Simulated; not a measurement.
# NiKBe3, a composed functional: a self-consistent calculation at fixed positions

Program: an electronic-structure code (development build), plane waves with its own PAW datasets. The cell is a known structure type with other elements put in, then strained and with its atoms displaced. It was generated, and needn't be a real material.

## Input

Lengths are in Å, energies in eV and positions fractional. Keys for the starting density, mixing and convergence are left out.

```yaml
crystal:
  lattice:
    - [3.756942, -0.015275, -0.000434]
    - [-0.015275, 3.786825, 0.048255]
    - [-0.000434, 0.048255, 3.794449]
  atoms:
    - { symbol: Ni, position: [0.988652, 0.003195, 0.030935], spin: 2.0 }
    - { symbol: K, position: [0.483334, 0.487298, 0.497426] }
    - { symbol: Be, position: [0.531408, 0.995549, 0.988846] }
    - { symbol: Be, position: [0.034219, 0.492047, 0.014366] }
    - { symbol: Be, position: [0.985044, 0.966433, 0.50669] }
kpoints:
  mp_grid: { grid: [3, 3, 3], shift: [0, 0, 0] }
magnetization:
  spin_polarized: true
scf:
  occupations: { method: cold, width: 0.0522 }
hamiltonian:
  pseudopotentials: { kind: paw }
  xc: { exchange: pbesol, correlation: pbesol, exx: { coeff: 0.385 } }
basis:
  ecutwfc: 420
```

## Result

The hybrid ran on the mesh above. Its free energy and density were then corrected to a 5×5×5 mesh, by adding the change that a PBEsol run showed between the two meshes.

- Free energy: -7614.4590 eV per cell, -1522.8918 eV per atom (its zero depends on the PAW datasets)
- Valence electrons: 33
- k-points at the start of the run: 14
- Spin: collinear
- Total spin moment of the cell: about 0.1 μB

Electrons near each atom are the smooth valence density's integral over a sphere (radii in Å: Ni 1.38, K 1.40, Be 1.31). The spheres may overlap, only waves up to 11 Å⁻¹ are summed, and the values aren't ionic charges. The spin moments are the program's own, from other spheres that don't overlap.

| Atom | Electrons | Spin moment, μB |
|---|---|---|
| Ni 1 | 19.03 | -0.02 |
| K 2 | 8.27 | 0.01 |
| Be 3 | 3.07 | 0.01 |
| Be 4 | 2.71 | 0.01 |
| Be 5 | 2.78 | 0.00 |

Long-wave Fourier components of the smooth valence density, as its integral over the cell times exp(-iG·r), in electrons:

| h k l | d, Å | Re | Im |
|---|---|---|---|
| 0 0 1 | 3.793 | 9.77 | -3.05 |
| 0 1 0 | 3.786 | 10.0 | -0.64 |
| 1 0 0 | 3.757 | 10.0 | 0.58 |
| 0 1 1 | 2.715 | 16.9 | -2.36 |
| 1 -1 0 | 2.678 | 17.0 | 1.45 |
| 1 0 -1 | 2.670 | 16.6 | 3.83 |
| 1 0 1 | 2.669 | 16.9 | -1.11 |
| 1 1 0 | 2.656 | 16.9 | 1.72 |
| 0 1 -1 | 2.646 | 16.7 | 2.37 |
| 1 -1 -1 | 2.206 | 6.86 | 3.23 |
| 1 1 1 | 2.194 | 7.28 | -2.27 |
| 1 -1 1 | 2.169 | 7.26 | -1.20 |
| 1 1 -1 | 2.158 | 7.02 | 2.13 |
| 0 0 2 | 1.897 | 11.7 | -3.63 |

This state isn't known to be the ground state.
